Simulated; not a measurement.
# Bi6Si2, PBE with spin-orbit coupling: a self-consistent calculation at fixed positions

Program: an electronic-structure code (development build), plane waves with its own PAW datasets. The cell is a known structure type with other elements put in, at an estimated volume. It was generated, and needn't be a real material.

## Input

Lengths are in Å, energies in eV and positions fractional. Keys for the starting density, mixing and convergence are left out.

```yaml
crystal:
  lattice:
    - [6.65743, 0.0, 0.0]
    - [-3.328715, 5.765505, 0.0]
    - [0.0, 0.0, 7.133407]
  atoms:
    - { symbol: Bi, position: [0.3333, 0.0, 0.25] }
    - { symbol: Bi, position: [0.3333, 0.3333, 0.75] }
    - { symbol: Bi, position: [0.0, 0.3333, 0.25] }
    - { symbol: Bi, position: [0.6667, 0.0, 0.75] }
    - { symbol: Bi, position: [0.6667, 0.6667, 0.25] }
    - { symbol: Bi, position: [0.0, 0.6667, 0.75] }
    - { symbol: Si, position: [0.3333, 0.6667, 0.25] }
    - { symbol: Si, position: [0.6666, 0.3333, 0.75] }
kpoints:
  mp_grid: { grid: [3, 3, 3], shift: [0.0, 0.0, 0.0] }
magnetization:
  noncollinear: true
  spin_orbit: true
scf:
  occupations: { method: fermi_dirac }
hamiltonian:
  pseudopotentials: { kind: paw_fr }
  xc: pbe
basis:
  ecutwfc: 420
```

## Result

- Free energy: -75891.0435 eV per cell, -9486.3804 eV per atom (its zero depends on the PAW datasets)
- Energy extrapolated to zero smearing: -75890.9135 eV per cell
- Valence electrons: 98
- k-points at the start of the run: 10
- Spin: spinor wavefunctions, with every site's spin moment under 0.01 μB

Electrons near each atom are the smooth valence density's integral over a sphere (radii in Å: Bi 1.40, Si 1.40). The spheres may overlap, only waves up to 11 Å⁻¹ are summed, and the values aren't ionic charges.

| Atom | Electrons |
|---|---|
| Bi 1 | 13.02 |
| Bi 2 | 13.02 |
| Bi 3 | 13.02 |
| Bi 4 | 13.02 |
| Bi 5 | 13.02 |
| Bi 6 | 13.02 |
| Si 7 | 4.30 |
| Si 8 | 4.30 |

Long-wave Fourier components of the smooth valence density, as its integral over the cell times exp(-iG·r), in electrons:

| h k l | d, Å | Re | Im |
|---|---|---|---|
| 0 1 0 | 5.766 | -2.84 | 0.00 |
| 1 0 0 | 5.766 | -2.85 | 0.00 |
| 1 -1 0 | 5.766 | -2.85 | 0.00 |
| 0 1 1 | 4.484 | 3.95 | 0.00 |
| 0 1 -1 | 4.484 | -3.95 | 0.00 |
| 1 0 1 | 4.484 | -3.95 | 0.00 |
| 1 0 -1 | 4.484 | 3.95 | 0.00 |
| 1 -1 1 | 4.484 | 3.95 | 0.00 |
| 1 -1 -1 | 4.484 | -3.95 | 0.00 |
| 0 0 2 | 3.567 | -59.2 | 0.00 |
| 1 1 0 | 3.329 | -23.4 | 0.00 |
| 1 -2 0 | 3.329 | -23.4 | 0.00 |
| 2 -1 0 | 3.329 | -23.4 | 0.00 |
| 0 1 2 | 3.033 | 1.15 | 0.00 |

This state isn't known to be the ground state.
